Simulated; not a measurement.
# IrCs2F6, BLYP: a self-consistent calculation at fixed positions

Program: an electronic-structure code (development build), plane waves with its own PAW datasets. The cell is a slab in vacuum. It was generated, and needn't be a real material.

## Input

Lengths are in Å, energies in eV and positions fractional. Keys for the starting density, mixing and convergence are left out.

```yaml
crystal:
  lattice:
    - [4.784965, 0.0, 0.0]
    - [0.04617, -6.141607, 0.0]
    - [0.0, 0.0, 21.68788391]
  atoms:
    - { symbol: Ir, position: [0.57161, 0.555283, 0.56524718] }
    - { symbol: Cs, position: [0.261398, 0.069376, 0.49106397] }
    - { symbol: Cs, position: [0.838631, 0.595986, 0.4135496] }
    - { symbol: F, position: [0.321087, 0.759469, 0.6080761] }
    - { symbol: F, position: [0.295112, 0.534903, 0.5008726] }
    - { symbol: F, position: [0.309927, 0.339027, 0.592748] }
    - { symbol: F, position: [0.699937, 0.156831, 0.3919239] }
    - { symbol: F, position: [0.753467, 0.308026, 0.52594828] }
    - { symbol: F, position: [0.73866, 0.78396, 0.53186465] }
kpoints:
  mp_grid: { grid: [4, 3, 1], shift: [0.5, 0.5, 0.0] }
magnetization:
  spin_polarized: false
scf:
  occupations: { method: fermi_dirac, width: 0.0144 }
  lower_state_search: "off"
hamiltonian:
  pseudopotentials: { kind: paw }
  xc: blyp
efield:
  axis: 3
  dipole_correction: true
basis:
  ecutwfc: 420
```

## Result

- Free energy: -28203.8837 eV per cell, -3133.7649 eV per atom (its zero depends on the PAW datasets)
- Energy extrapolated to zero smearing: -28203.8751 eV per cell
- Valence electrons: 77
- k-points at the start of the run: 6
- Spin: not polarised

Electrons near each atom are the smooth valence density's integral over a sphere (radii in Å: Ir 1.40, Cs 1.40, F 0.96). The spheres may overlap, only waves up to 11 Å⁻¹ are summed, and the values aren't ionic charges.

| Atom | Electrons |
|---|---|
| Ir 1 | 16.58 |
| Cs 2 | 6.71 |
| Cs 3 | 6.69 |
| F 4 | 6.66 |
| F 5 | 6.70 |
| F 6 | 6.71 |
| F 7 | 6.62 |
| F 8 | 6.71 |
| F 9 | 6.82 |

Long-wave Fourier components of the smooth valence density, as its integral over the cell times exp(-iG·r), in electrons:

| h k l | d, Å | Re | Im |
|---|---|---|---|
| 0 0 1 | 21.688 | -69.0 | 8.09 |
| 0 0 2 | 10.844 | 48.1 | -14.9 |
| 0 0 3 | 7.229 | -22.6 | 19.4 |
| 0 1 0 | 6.142 | -19.5 | 2.61 |
| 0 1 1 | 5.909 | 12.7 | -9.55 |
| 0 1 -1 | 5.909 | 23.1 | 4.78 |
| 0 0 4 | 5.422 | 1.26 | -20.8 |
| 0 1 2 | 5.344 | -5.45 | 14.2 |
| 0 1 -2 | 5.344 | -21.5 | -10.6 |
| 1 0 0 | 4.785 | -18.6 | 5.97 |
| 0 1 3 | 4.681 | -0.05 | -15.5 |
| 0 1 -3 | 4.681 | 14.8 | 13.6 |
| 1 0 1 | 4.673 | 25.0 | -13.4 |
| 1 0 -1 | 4.673 | 7.86 | 2.48 |

This state isn't known to be the ground state.
